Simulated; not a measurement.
# N3O6CdCs, a composed functional: a self-consistent calculation at fixed positions

Program: an electronic-structure code (development build), plane waves with its own PAW datasets. The cell is a slab in vacuum. It was generated, and needn't be a real material.

## Input

Lengths are in Å, energies in eV and positions fractional. Keys for the starting density, mixing and convergence are left out.

```yaml
crystal:
  lattice:
    - [5.349467, 0.0, 0.0]
    - [-0.108174, 5.236009, 0.0]
    - [0.0, 0.0, 12.794968]
  atoms:
    - { symbol: "N", position: [0.528353, 0.062582, 0.365828] }
    - { symbol: "N", position: [0.905039, 0.030317, 0.127661] }
    - { symbol: "N", position: [0.984883, 0.443892, 0.382694] }
    - { symbol: O, position: [0.39083, 0.993746, 0.291534] }
    - { symbol: O, position: [0.001559, 0.853281, 0.189321] }
    - { symbol: O, position: [0.149449, 0.591766, 0.352364] }
    - { symbol: Cd, position: [0.979425, 0.993032, 0.354958] }
    - { symbol: O, position: [0.44041, 0.08604, 0.029071] }
    - { symbol: O, position: [0.933662, 0.227733, 0.165137] }
    - { symbol: O, position: [0.756165, 0.547316, 0.36882] }
    - { symbol: Cs, position: [0.457026, 0.539507, 0.162949] }
kpoints:
  mp_grid: { grid: [4, 4, 1], shift: [0.0, 0.0, 0.0] }
magnetization:
  spin_polarized: false
scf:
  occupations: { method: cold, width: 0.0263 }
  lower_state_search: "off"
hamiltonian:
  pseudopotentials: { kind: paw }
  xc: { exchange: rpbe, correlation: pbe }
basis:
  ecutwfc: 420
```

## Result

- Free energy: -18499.7457 eV per cell, -1681.7951 eV per atom (its zero depends on the PAW datasets)
- Energy extrapolated to zero smearing: -18499.7473 eV per cell
- Valence electrons: 80
- k-points at the start of the run: 10
- Spin: not polarised

Electrons near each atom are the smooth valence density's integral over a sphere (radii in Å: N 1.02, O 0.95, Cd 1.40, Cs 1.40). The spheres may overlap, only waves up to 11 Å⁻¹ are summed, and the values aren't ionic charges.

| Atom | Electrons |
|---|---|
| N 1 | 5.16 |
| N 2 | 6.15 |
| N 3 | 5.80 |
| O 4 | 5.87 |
| O 5 | 5.86 |
| O 6 | 6.02 |
| Cd 7 | 18.63 |
| O 8 | 5.22 |
| O 9 | 6.19 |
| O 10 | 5.74 |
| Cs 11 | 6.73 |

Long-wave Fourier components of the smooth valence density, as its integral over the cell times exp(-iG·r), in electrons:

| h k l | d, Å | Re | Im |
|---|---|---|---|
| 0 0 1 | 12.795 | -8.85 | -59.2 |
| 0 0 2 | 6.397 | -16.1 | 18.8 |
| 1 0 0 | 5.348 | 19.0 | 2.00 |
| 0 1 0 | 5.236 | 19.7 | -0.79 |
| 1 0 1 | 4.935 | -10.8 | -20.0 |
| 1 0 -1 | 4.935 | -14.0 | 15.1 |
| 0 1 1 | 4.846 | 2.77 | -18.6 |
| 0 1 -1 | 4.846 | -0.66 | 9.11 |
| 0 0 3 | 4.265 | 19.4 | -16.9 |
| 1 0 2 | 4.103 | -9.68 | 12.2 |
| 1 0 -2 | 4.103 | -8.54 | -10.5 |
| 0 1 2 | 4.052 | -7.93 | 0.12 |
| 0 1 -2 | 4.052 | 0.34 | -9.79 |
| 1 -1 0 | 3.781 | 5.77 | -2.95 |

This state isn't known to be the ground state.
